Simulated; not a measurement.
# Pd2F12Ca, r2SCAN: a self-consistent calculation at fixed positions

Program: an electronic-structure code (development build), plane waves with its own PAW datasets. The cell is a known structure type with other elements put in, then strained and with its atoms displaced. It was generated, and needn't be a real material.

## Input

Lengths are in Å, energies in eV and positions fractional. Keys for the starting density, mixing and convergence are left out.

```yaml
crystal:
  lattice:
    - [5.068457, 0.041598, 0.038478]
    - [0.041598, 4.974169, -0.051811]
    - [0.064613, -0.087002, 8.626294]
  atoms:
    - { symbol: Pd, position: [0.991344, 0.496807, 0.274824] }
    - { symbol: Pd, position: [0.473508, 0.97519, 0.720399] }
    - { symbol: F, position: [0.274624, 0.789462, 0.270318] }
    - { symbol: F, position: [0.748298, 0.720416, 0.727745] }
    - { symbol: F, position: [0.718802, 0.216738, 0.288611] }
    - { symbol: F, position: [0.246828, 0.264304, 0.727485] }
    - { symbol: F, position: [0.040487, 0.497644, 0.048615] }
    - { symbol: F, position: [0.524558, 0.992957, 0.941094] }
    - { symbol: F, position: [0.951119, 0.452173, 0.499467] }
    - { symbol: F, position: [0.506076, 0.998762, 0.515627] }
    - { symbol: Ca, position: [0.042979, 0.023416, 0.015986] }
    - { symbol: F, position: [0.249638, 0.26491, 0.277242] }
    - { symbol: F, position: [0.256221, 0.703518, 0.7357] }
    - { symbol: F, position: [0.752618, 0.796395, 0.278714] }
    - { symbol: F, position: [0.765438, 0.292757, 0.715009] }
kpoints:
  mp_grid: { grid: [4, 4, 2], shift: [0.0, 0.0, 0.5] }
magnetization:
  spin_polarized: false
scf:
  occupations: { method: fermi_dirac }
  lower_state_search: "off"
hamiltonian:
  pseudopotentials: { kind: paw }
  xc: r2scan
basis:
  ecutwfc: 500
```

## Result

- Free energy: -25497.6839 eV per cell, -1699.8456 eV per atom (its zero depends on the PAW datasets)
- Energy extrapolated to zero smearing: -25497.5058 eV per cell
- Valence electrons: 130
- k-points at the start of the run: 16
- Spin: not polarised

Electrons near each atom are the smooth valence density's integral over a sphere (radii in Å: Pd 1.40, F 0.96, Ca 1.40). The spheres may overlap, only waves up to 11 Å⁻¹ are summed, and the values aren't ionic charges.

| Atom | Electrons |
|---|---|
| Pd 1 | 18.16 |
| Pd 2 | 18.66 |
| F 3 | 6.59 |
| F 4 | 6.65 |
| F 5 | 6.59 |
| F 6 | 6.69 |
| F 7 | 6.73 |
| F 8 | 6.74 |
| F 9 | 6.57 |
| F 10 | 6.69 |
| Ca 11 | 8.16 |
| F 12 | 6.77 |
| F 13 | 6.73 |
| F 14 | 6.65 |
| F 15 | 6.54 |

Long-wave Fourier components of the smooth valence density, as its integral over the cell times exp(-iG·r), in electrons:

| h k l | d, Å | Re | Im |
|---|---|---|---|
| 0 0 1 | 8.624 | -6.65 | 0.18 |
| 1 0 0 | 5.067 | 5.24 | -2.13 |
| 0 1 0 | 4.973 | 6.19 | -1.18 |
| 1 0 1 | 4.399 | 9.45 | -36.2 |
| 0 1 -1 | 4.347 | 8.79 | -20.3 |
| 1 0 -1 | 4.340 | 5.62 | 24.4 |
| 0 0 2 | 4.312 | -44.1 | -1.16 |
| 0 1 1 | 4.270 | 3.33 | 24.2 |
| 1 1 0 | 3.579 | -42.2 | -7.71 |
| 1 -1 0 | 3.520 | -41.8 | 3.81 |
| 1 1 -1 | 3.311 | 2.74 | 3.81 |
| 1 0 2 | 3.309 | 4.24 | 2.14 |
| 1 1 1 | 3.301 | 15.1 | 2.42 |
| 0 1 -2 | 3.292 | 6.66 | -3.84 |

This state isn't known to be the ground state.
